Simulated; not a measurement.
# Cd2W2O8, PBE: a self-consistent calculation at fixed positions

Program: an electronic-structure code (development build), plane waves with its own PAW datasets. The cell is strained, with displaced atoms. It was generated, and needn't be a real material.

## Input

Lengths are in Å, energies in eV and positions fractional. Keys for the starting density, mixing and convergence are left out.

```yaml
crystal:
  lattice:
    - [5.005272, -0.037754, -0.005193]
    - [-0.044016, 5.839781, 0.032127]
    - [-0.137271, 0.028756, 5.032317]
  atoms:
    - { symbol: Cd, position: [0.494718, 0.695828, 0.248792] }
    - { symbol: Cd, position: [0.510935, 0.302162, 0.752298] }
    - { symbol: W, position: [0.991338, 0.171102, 0.252079] }
    - { symbol: W, position: [0.016785, 0.820361, 0.739229] }
    - { symbol: O, position: [0.207637, 0.099916, 0.943903] }
    - { symbol: O, position: [0.802344, 0.096374, 0.544159] }
    - { symbol: O, position: [0.786864, 0.897121, 0.058755] }
    - { symbol: O, position: [0.215096, 0.904946, 0.448741] }
    - { symbol: O, position: [0.247043, 0.384496, 0.382946] }
    - { symbol: O, position: [0.755594, 0.367118, 0.118576] }
    - { symbol: O, position: [0.771464, 0.627097, 0.617435] }
    - { symbol: O, position: [0.234284, 0.621424, 0.888047] }
kpoints:
  mp_grid: { grid: [4, 3, 4], shift: [0.0, 0.0, 0.5] }
magnetization:
  spin_polarized: false
scf:
  occupations: { method: fermi_dirac }
  lower_state_search: "off"
hamiltonian:
  pseudopotentials: { kind: paw }
  xc: pbe
basis:
  ecutwfc: 420
```

## Result

- Free energy: -41820.0243 eV per cell, -3485.0020 eV per atom (its zero depends on the PAW datasets)
- Energy extrapolated to zero smearing: -41820.0243 eV per cell
- Valence electrons: 116
- k-points at the start of the run: 24
- Spin: not polarised

Electrons near each atom are the smooth valence density's integral over a sphere (radii in Å: Cd 1.40, W 1.40, O 0.95). The spheres may overlap, only waves up to 11 Å⁻¹ are summed, and the values aren't ionic charges.

| Atom | Electrons |
|---|---|
| Cd 1 | 18.80 |
| Cd 2 | 18.72 |
| W 3 | 13.60 |
| W 4 | 13.77 |
| O 5 | 5.76 |
| O 6 | 5.84 |
| O 7 | 5.73 |
| O 8 | 5.83 |
| O 9 | 5.70 |
| O 10 | 5.78 |
| O 11 | 5.79 |
| O 12 | 5.80 |

Long-wave Fourier components of the smooth valence density, as its integral over the cell times exp(-iG·r), in electrons:

| h k l | d, Å | Re | Im |
|---|---|---|---|
| 0 1 0 | 5.839 | 0.95 | 0.25 |
| 0 0 1 | 5.032 | -0.56 | -0.54 |
| 1 0 0 | 5.003 | -5.63 | -0.09 |
| 0 1 1 | 3.833 | 6.88 | -1.05 |
| 1 -1 0 | 3.827 | 18.5 | -0.42 |
| 0 1 -1 | 3.791 | -8.07 | -0.32 |
| 1 1 0 | 3.772 | 23.6 | 0.52 |
| 1 0 -1 | 3.599 | -1.69 | -0.62 |
| 1 0 1 | 3.499 | -0.99 | 0.80 |
| 1 -1 -1 | 3.089 | -40.4 | 1.48 |
| 1 1 -1 | 3.039 | 35.9 | 0.37 |
| 1 -1 1 | 3.005 | 39.1 | -0.84 |
| 1 1 1 | 2.998 | -36.7 | -0.56 |
| 0 2 0 | 2.920 | -23.1 | -0.71 |

This state isn't known to be the ground state.
